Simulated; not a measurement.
# Bi4Te4S4, LDA: a self-consistent calculation at fixed positions

Program: an electronic-structure code (development build), plane waves with its own PAW datasets. The cell is a known structure type with other elements put in, at an estimated volume. It was generated, and needn't be a real material.

## Input

Lengths are in Å, energies in eV and positions fractional. Keys for the starting density, mixing and convergence are left out.

```yaml
crystal:
  lattice:
    - [6.646905, 0.0, 0.0]
    - [0.0, 6.646905, 0.0]
    - [0.0, 0.0, 6.646905]
  atoms:
    - { symbol: Bi, position: [0.9933, 0.2612, 0.0022] }
    - { symbol: Bi, position: [0.0067, 0.7388, 0.5022] }
    - { symbol: Bi, position: [0.5067, 0.2612, 0.5022] }
    - { symbol: Bi, position: [0.4933, 0.7388, 0.0022] }
    - { symbol: Te, position: [0.3776, 0.6276, 0.3776] }
    - { symbol: Te, position: [0.6224, 0.3724, 0.8776] }
    - { symbol: Te, position: [0.1224, 0.6276, 0.8776] }
    - { symbol: Te, position: [0.8776, 0.3724, 0.3776] }
    - { symbol: S, position: [0.6224, 0.8724, 0.6224] }
    - { symbol: S, position: [0.3776, 0.1276, 0.1224] }
    - { symbol: S, position: [0.8776, 0.8724, 0.1224] }
    - { symbol: S, position: [0.1224, 0.1276, 0.6224] }
kpoints:
  mp_grid: { grid: [3, 3, 3], shift: [0.0, 0.0, 0.0] }
magnetization:
  spin_polarized: false
scf:
  occupations: { method: fermi_dirac, width: 0.0126 }
  lower_state_search: "off"
hamiltonian:
  pseudopotentials: { kind: paw }
  xc: lda
basis:
  ecutwfc: 420
```

## Result

- Free energy: -79125.5976 eV per cell, -6593.7998 eV per atom (its zero depends on the PAW datasets)
- Energy extrapolated to zero smearing: -79125.5949 eV per cell
- Valence electrons: 148
- k-points at the start of the run: 8
- Spin: not polarised

Electrons near each atom are the smooth valence density's integral over a sphere (radii in Å: Bi 1.40, Te 1.40, S 1.32). The spheres may overlap, only waves up to 11 Å⁻¹ are summed, and the values aren't ionic charges.

| Atom | Electrons |
|---|---|
| Bi 1 | 12.97 |
| Bi 2 | 12.97 |
| Bi 3 | 12.97 |
| Bi 4 | 12.97 |
| Te 5 | 14.32 |
| Te 6 | 14.32 |
| Te 7 | 14.32 |
| Te 8 | 14.32 |
| S 9 | 5.19 |
| S 10 | 5.19 |
| S 11 | 5.19 |
| S 12 | 5.19 |

Long-wave Fourier components of the smooth valence density, as its integral over the cell times exp(-iG·r), in electrons:

| h k l | d, Å | Re | Im |
|---|---|---|---|
| 0 1 0 | 6.647 | -28.4 | 0.00 |
| 1 1 0 | 4.700 | 18.2 | 0.00 |
| 1 -1 0 | 4.700 | -18.2 | 0.00 |
| 1 1 1 | 3.838 | -11.4 | -16.9 |
| 1 1 -1 | 3.838 | 11.4 | -16.9 |
| 1 -1 1 | 3.838 | 11.4 | 16.9 |
| 1 -1 -1 | 3.838 | -11.4 | 16.9 |
| 0 0 2 | 3.324 | 36.4 | 27.6 |
| 0 2 0 | 3.324 | -36.0 | 0.00 |
| 2 0 0 | 3.324 | 36.2 | 0.00 |
| 0 1 2 | 2.973 | -2.82 | -33.0 |
| 0 1 -2 | 2.973 | -2.82 | 33.0 |
| 1 2 0 | 2.973 | -33.3 | 0.00 |
| 1 -2 0 | 2.973 | 33.3 | 0.00 |

This state isn't known to be the ground state.
